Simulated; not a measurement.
# Hg2La2, PBE: a self-consistent calculation at fixed positions

Program: an electronic-structure code (development build), plane waves with its own PAW datasets. The cell is strained, with displaced atoms. It was generated, and needn't be a real material.

## Input

Lengths are in Å, energies in eV and positions fractional. Keys for the starting density, mixing and convergence are left out.

```yaml
crystal:
  lattice:
    - [3.678551, -0.055515, -3.641611]
    - [-0.049896, 3.785271, 0.005619]
    - [3.762639, -0.044277, 3.7257]
  atoms:
    - { symbol: Hg, position: [0.011598, 0.009094, 0.99213] }
    - { symbol: Hg, position: [0.499904, 0.001092, 0.489706] }
    - { symbol: La, position: [0.000998, 0.481402, 0.47818] }
    - { symbol: La, position: [0.500089, 0.494623, 0.000836] }
kpoints:
  mp_grid: { grid: [4, 5, 4], shift: [0.5, 0.5, 0.5] }
magnetization:
  spin_polarized: false
scf:
  occupations: { method: fermi_dirac }
  lower_state_search: "off"
hamiltonian:
  pseudopotentials: { kind: paw }
  xc: pbe
basis:
  ecutwfc: 420
```

## Result

- Free energy: -40128.6647 eV per cell, -10032.1662 eV per atom (its zero depends on the PAW datasets)
- Energy extrapolated to zero smearing: -40128.5845 eV per cell
- Valence electrons: 62
- k-points at the start of the run: 40
- Spin: not polarised

Electrons near each atom are the smooth valence density's integral over a sphere (radii in Å: Hg 1.40, La 1.40). The spheres may overlap, only waves up to 11 Å⁻¹ are summed, and the values aren't ionic charges.

| Atom | Electrons |
|---|---|
| Hg 1 | 18.75 |
| Hg 2 | 18.75 |
| La 3 | 8.30 |
| La 4 | 8.30 |

Long-wave Fourier components of the smooth valence density, as its integral over the cell times exp(-iG·r), in electrons:

| h k l | d, Å | Re | Im |
|---|---|---|---|
| 0 0 1 | 5.294 | 0.09 | -1.35 |
| 1 0 0 | 5.175 | -0.04 | -1.29 |
| 0 1 0 | 3.784 | 18.3 | -1.80 |
| 1 0 1 | 3.719 | 18.2 | -0.08 |
| 1 0 -1 | 3.683 | 18.1 | -1.96 |
| 0 1 -1 | 3.103 | -0.04 | -0.69 |
| 1 -1 0 | 3.086 | 0.03 | 0.08 |
| 0 1 1 | 3.055 | -0.11 | 0.07 |
| 1 1 0 | 3.025 | -0.08 | -1.87 |
| 1 -1 1 | 2.688 | 28.9 | 1.11 |
| 0 0 2 | 2.647 | 28.2 | 3.33 |
| 1 -1 -1 | 2.644 | 28.2 | -2.24 |
| 1 1 -1 | 2.635 | 28.0 | -2.72 |
| 1 1 1 | 2.618 | 27.9 | 0.58 |

This state isn't known to be the ground state.
